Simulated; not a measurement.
# InSb, r2SCAN: a self-consistent calculation at fixed positions

Program: an electronic-structure code (development build), plane waves with its own PAW datasets. The cell is a known structure type with other elements put in, then strained and with its atoms displaced. It was generated, and needn't be a real material.

## Input

Lengths are in Å, energies in eV and positions fractional. Keys for the starting density, mixing and convergence are left out.

```yaml
crystal:
  lattice:
    - [0.036201, 3.071899, 3.028255]
    - [3.29528, -0.068081, 3.132537]
    - [3.234307, 3.115209, -0.007109]
  atoms:
    - { symbol: In, position: [0.104268, 0.98675, 0.961393] }
    - { symbol: Sb, position: [0.239068, 0.19512, 0.253623] }
kpoints:
  mp_grid: { grid: [5, 5, 5], shift: [0.5, 0.0, 0.5] }
magnetization:
  spin_polarized: false
scf:
  occupations: { method: fermi_dirac, width: 0.0382 }
  lower_state_search: "off"
hamiltonian:
  pseudopotentials: { kind: paw }
  xc: r2scan
basis:
  ecutwfc: 500
```

## Result

- Free energy: -12110.0328 eV per cell, -6055.0164 eV per atom (its zero depends on the PAW datasets)
- Energy extrapolated to zero smearing: -12110.0327 eV per cell
- Valence electrons: 28
- k-points at the start of the run: 63
- Spin: not polarised

Electrons near each atom are the smooth valence density's integral over a sphere (radii in Å: In 1.40, Sb 1.40). The spheres may overlap, only waves up to 11 Å⁻¹ are summed, and the values aren't ionic charges.

| Atom | Electrons |
|---|---|
| In 1 | 11.68 |
| Sb 2 | 13.40 |

Long-wave Fourier components of the smooth valence density, as its integral over the cell times exp(-iG·r), in electrons:

| h k l | d, Å | Re | Im |
|---|---|---|---|
| 0 1 0 | 3.729 | 12.4 | -9.10 |
| 0 0 1 | 3.635 | 8.27 | -8.24 |
| 1 1 1 | 3.620 | 4.33 | 6.74 |
| 1 0 0 | 3.565 | 7.51 | -15.3 |
| 0 1 1 | 3.245 | -1.38 | -0.44 |
| 1 0 1 | 3.126 | -2.04 | -3.55 |
| 1 1 0 | 3.081 | -1.84 | -7.82 |
| 1 2 1 | 2.269 | 10.4 | 3.10 |
| 1 -1 0 | 2.259 | 10.6 | -5.63 |
| 1 1 2 | 2.244 | 11.6 | 1.89 |
| 0 1 -1 | 2.235 | 11.7 | 1.48 |
| 1 0 -1 | 2.201 | 9.85 | -3.68 |
| 2 1 1 | 2.156 | 8.59 | -1.62 |
| 0 2 1 | 1.968 | 0.73 | 6.27 |

This state isn't known to be the ground state.
